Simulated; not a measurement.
# Yb4Mn2F2O6, a composed functional: a self-consistent calculation at fixed positions

Program: an electronic-structure code (development build), plane waves with its own PAW datasets. The cell is a known structure type with other elements put in, at an estimated volume. It was generated, and needn't be a real material.

## Input

Lengths are in Å, energies in eV and positions fractional. Keys for the starting density, mixing and convergence are left out.

```yaml
crystal:
  lattice:
    - [3.673996, 0.0, 0.0]
    - [0.0, 3.673996, 0.0]
    - [0.0, 0.0, 12.519006]
  atoms:
    - { symbol: Yb, position: [0.25, 0.25, 0.1219] }
    - { symbol: Yb, position: [0.75, 0.75, 0.8781] }
    - { symbol: Yb, position: [0.25, 0.25, 0.39498] }
    - { symbol: Yb, position: [0.75, 0.75, 0.60502] }
    - { symbol: Mn, position: [0.75, 0.75, 0.27216] }
    - { symbol: Mn, position: [0.25, 0.25, 0.72784] }
    - { symbol: F, position: [0.75, 0.75, 0.0674] }
    - { symbol: F, position: [0.25, 0.25, 0.9326] }
    - { symbol: O, position: [0.25, 0.75, 0.2461] }
    - { symbol: O, position: [0.75, 0.25, 0.2461] }
    - { symbol: O, position: [0.75, 0.25, 0.7539] }
    - { symbol: O, position: [0.25, 0.75, 0.7539] }
    - { symbol: O, position: [0.75, 0.75, 0.4188] }
    - { symbol: O, position: [0.25, 0.25, 0.5812] }
kpoints:
  mp_grid: { grid: [5, 5, 2], shift: [0.5, 0.5, 0.5] }
magnetization:
  spin_polarized: false
scf:
  occupations: { method: fermi_dirac }
  lower_state_search: "off"
hamiltonian:
  pseudopotentials: { kind: paw }
  xc: { exchange: { rpw86: 0.43, pbe: 0.57 }, correlation: pbe }
basis:
  ecutwfc: 420
```

## Result

- Free energy: -68173.6931 eV per cell, -4869.5495 eV per atom (its zero depends on the PAW datasets)
- Energy extrapolated to zero smearing: -68173.3850 eV per cell
- Valence electrons: 176
- k-points at the start of the run: 6
- Spin: not polarised

Electrons near each atom are the smooth valence density's integral over a sphere (radii in Å: Yb 1.40, Mn 1.40, F 0.96, O 0.95). The spheres may overlap, only waves up to 11 Å⁻¹ are summed, and the values aren't ionic charges.

| Atom | Electrons |
|---|---|
| Yb 1 | 22.15 |
| Yb 2 | 22.15 |
| Yb 3 | 22.08 |
| Yb 4 | 22.08 |
| Mn 5 | 16.26 |
| Mn 6 | 16.26 |
| F 7 | 6.70 |
| F 8 | 6.70 |
| O 9 | 5.81 |
| O 10 | 5.81 |
| O 11 | 5.81 |
| O 12 | 5.81 |
| O 13 | 5.70 |
| O 14 | 5.70 |

Long-wave Fourier components of the smooth valence density, as its integral over the cell times exp(-iG·r), in electrons:

| h k l | d, Å | Re | Im |
|---|---|---|---|
| 0 0 1 | 12.519 | -4.51 | 0.00 |
| 0 0 2 | 6.260 | -21.7 | 0.00 |
| 0 0 3 | 4.173 | 1.21 | 0.00 |
| 0 1 1 | 3.525 | -14.9 | 0.00 |
| 0 1 -1 | 3.525 | 14.9 | 0.00 |
| 1 0 1 | 3.525 | -14.9 | 0.00 |
| 1 0 -1 | 3.525 | 14.9 | 0.00 |
| 0 1 2 | 3.168 | -6.59 | 0.00 |
| 0 1 -2 | 3.168 | 6.59 | 0.00 |
| 1 0 2 | 3.168 | -6.59 | 0.00 |
| 1 0 -2 | 3.168 | 6.59 | 0.00 |
| 0 0 4 | 3.130 | -32.3 | 0.00 |
| 0 1 3 | 2.757 | -51.6 | 0.00 |
| 0 1 -3 | 2.757 | 51.6 | 0.00 |

This state isn't known to be the ground state.
